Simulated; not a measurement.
# As4Mn4Yb2, PBE: a self-consistent calculation at fixed positions

Program: an electronic-structure code (development build), plane waves with its own PAW datasets. The cell matches entry 1525186 of the Crystallography Open Database, at 0.993 times its volume per atom.

## Input

Lengths are in Å, energies in eV and positions fractional. Keys for the starting density, mixing and convergence are left out.

```yaml
crystal:
  lattice:
    - [8.43191957, 0.0, 0.0]
    - [-2.10797989, 3.65112493, 0.0]
    - [0.0, 0.0, 6.94745479]
  atoms:
    - { symbol: As, position: [0.16665, 0.6667, 0.26] }
    - { symbol: As, position: [0.66665, 0.6667, 0.26] }
    - { symbol: As, position: [0.33335, 0.3333, 0.74] }
    - { symbol: As, position: [0.83335, 0.3333, 0.74] }
    - { symbol: Mn, position: [0.16665, 0.6667, 0.62] }
    - { symbol: Mn, position: [0.66665, 0.6667, 0.62] }
    - { symbol: Mn, position: [0.33335, 0.3333, 0.38] }
    - { symbol: Mn, position: [0.83335, 0.3333, 0.38] }
    - { symbol: Yb, position: [0.0, 0.0, 0.0] }
    - { symbol: Yb, position: [0.5, 0.0, 0.0] }
kpoints:
  mp_grid: { grid: [3, 5, 3], shift: [0.0, 0.5, 0.0] }
magnetization:
  spin_polarized: true
scf:
  occupations: { method: fermi_dirac, width: 0.016 }
hamiltonian:
  pseudopotentials: { kind: paw }
  xc: pbe
basis:
  ecutwfc: 420
```

## Result

- Free energy: -62615.6646 eV per cell, -6261.5665 eV per atom (its zero depends on the PAW datasets)
- Energy extrapolated to zero smearing: -62615.6630 eV per cell
- Valence electrons: 168
- k-points at the start of the run: 23 (the crystal's symmetry wasn't imposed)
- Spin: collinear
- Total spin moment of the cell: about 0.0 μB

Electrons near each atom are the smooth valence density's integral over a sphere (radii in Å: As 1.40, Mn 1.40, Yb 1.40). The spheres may overlap, only waves up to 11 Å⁻¹ are summed, and the values aren't ionic charges. The spin moments are the program's own, from other spheres that don't overlap.

| Atom | Electrons | Spin moment, μB |
|---|---|---|
| As 1 | 14.29 | 0.00 |
| As 2 | 14.29 | 0.00 |
| As 3 | 14.29 | 0.00 |
| As 4 | 14.29 | 0.00 |
| Mn 5 | 14.22 | -3.60 |
| Mn 6 | 14.22 | -3.61 |
| Mn 7 | 14.22 | 3.61 |
| Mn 8 | 14.22 | 3.60 |
| Yb 9 | 22.00 | 0.00 |
| Yb 10 | 22.00 | 0.00 |

Long-wave Fourier components of the smooth valence density, as its integral over the cell times exp(-iG·r), in electrons:

| h k l | d, Å | Re | Im |
|---|---|---|---|
| 0 0 1 | 6.947 | 0.11 | 0.00 |
| 2 0 0 | 3.651 | -9.24 | 0.00 |
| 2 -1 0 | 3.651 | -9.29 | 0.00 |
| 0 1 0 | 3.651 | -9.24 | 0.00 |
| 0 0 2 | 3.474 | -5.32 | 0.00 |
| 2 0 1 | 3.232 | 40.3 | 0.00 |
| 2 0 -1 | 3.232 | 62.3 | 0.00 |
| 2 -1 1 | 3.232 | 62.3 | 0.00 |
| 2 -1 -1 | 3.232 | 40.3 | 0.00 |
| 0 1 1 | 3.232 | 62.3 | 0.00 |
| 0 1 -1 | 3.232 | 40.3 | 0.00 |
| 2 0 2 | 2.517 | 17.8 | 0.00 |
| 2 0 -2 | 2.517 | 73.5 | 0.00 |
| 2 -1 2 | 2.517 | 73.6 | 0.00 |

This state isn't known to be the ground state.
